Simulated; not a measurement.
# Pb2Ti2O6, r2SCAN: a self-consistent calculation at fixed positions

Program: an electronic-structure code (development build), plane waves with its own PAW datasets. The cell matches entry 1011028 of the Crystallography Open Database, at 0.992 times its volume per atom.

## Input

Lengths are in Å, energies in eV and positions fractional. Keys for the starting density, mixing and convergence are left out.

```yaml
crystal:
  lattice:
    - [3.98931626, 0.0, 3.86465013]
    - [0.0, 4.19975269, 0.0]
    - [3.98931626, 0.0, -3.86465013]
  atoms:
    - { symbol: Pb, position: [0.0, 0.0, 0.0] }
    - { symbol: Pb, position: [0.5, 0.0, 0.5] }
    - { symbol: Ti, position: [0.0, 0.5, 0.5] }
    - { symbol: Ti, position: [0.5, 0.5, 0.0] }
    - { symbol: O, position: [0.25, 0.5, 0.25] }
    - { symbol: O, position: [0.75, 0.5, 0.75] }
    - { symbol: O, position: [0.0, 0.0, 0.5] }
    - { symbol: O, position: [0.5, 0.0, 0.0] }
    - { symbol: O, position: [0.25, 0.5, 0.75] }
    - { symbol: O, position: [0.75, 0.5, 0.25] }
kpoints:
  mp_grid: { grid: [3, 4, 3], shift: [0.5, 0.0, 0.5] }
magnetization:
  spin_polarized: false
scf:
  occupations: { method: fermi_dirac }
hamiltonian:
  pseudopotentials: { kind: paw }
  xc: r2scan
basis:
  ecutwfc: 500
```

## Result

- Free energy: -32271.0601 eV per cell, -3227.1060 eV per atom (its zero depends on the PAW datasets)
- Energy extrapolated to zero smearing: -32271.0601 eV per cell
- Valence electrons: 88
- k-points at the start of the run: 12
- Spin: not polarised

Electrons near each atom are the smooth valence density's integral over a sphere (radii in Å: Pb 1.40, Ti 1.40, O 0.95). The spheres may overlap, only waves up to 11 Å⁻¹ are summed, and the values aren't ionic charges.

| Atom | Electrons |
|---|---|
| Pb 1 | 11.73 |
| Pb 2 | 11.73 |
| Ti 3 | 11.59 |
| Ti 4 | 11.59 |
| O 5 | 5.74 |
| O 6 | 5.74 |
| O 7 | 5.65 |
| O 8 | 5.65 |
| O 9 | 5.70 |
| O 10 | 5.70 |

Long-wave Fourier components of the smooth valence density, as the integral over the cell of the density times exp(-iG·r), in electrons:

| h k l | d, Å | Re | Im |
|---|---|---|---|
| 0 1 0 | 4.200 | -8.71 | 0.00 |
| 1 0 1 | 3.989 | -8.70 | 0.00 |
| 1 0 -1 | 3.865 | -8.68 | 0.00 |
| 1 1 1 | 2.892 | 19.3 | 0.00 |
| 1 -1 1 | 2.892 | 19.3 | 0.00 |
| 1 1 -1 | 2.844 | 18.9 | 0.00 |
| 1 -1 -1 | 2.844 | 18.9 | 0.00 |
| 0 0 2 | 2.776 | 18.4 | 0.00 |
| 2 0 0 | 2.776 | 18.4 | 0.00 |
| 0 1 2 | 2.316 | 21.5 | 0.00 |
| 0 1 -2 | 2.316 | 21.5 | 0.00 |
| 2 1 0 | 2.316 | 21.5 | 0.00 |
| 2 -1 0 | 2.316 | 21.5 | 0.00 |
| 0 2 0 | 2.100 | 39.1 | 0.00 |

This state isn't known to be the ground state.
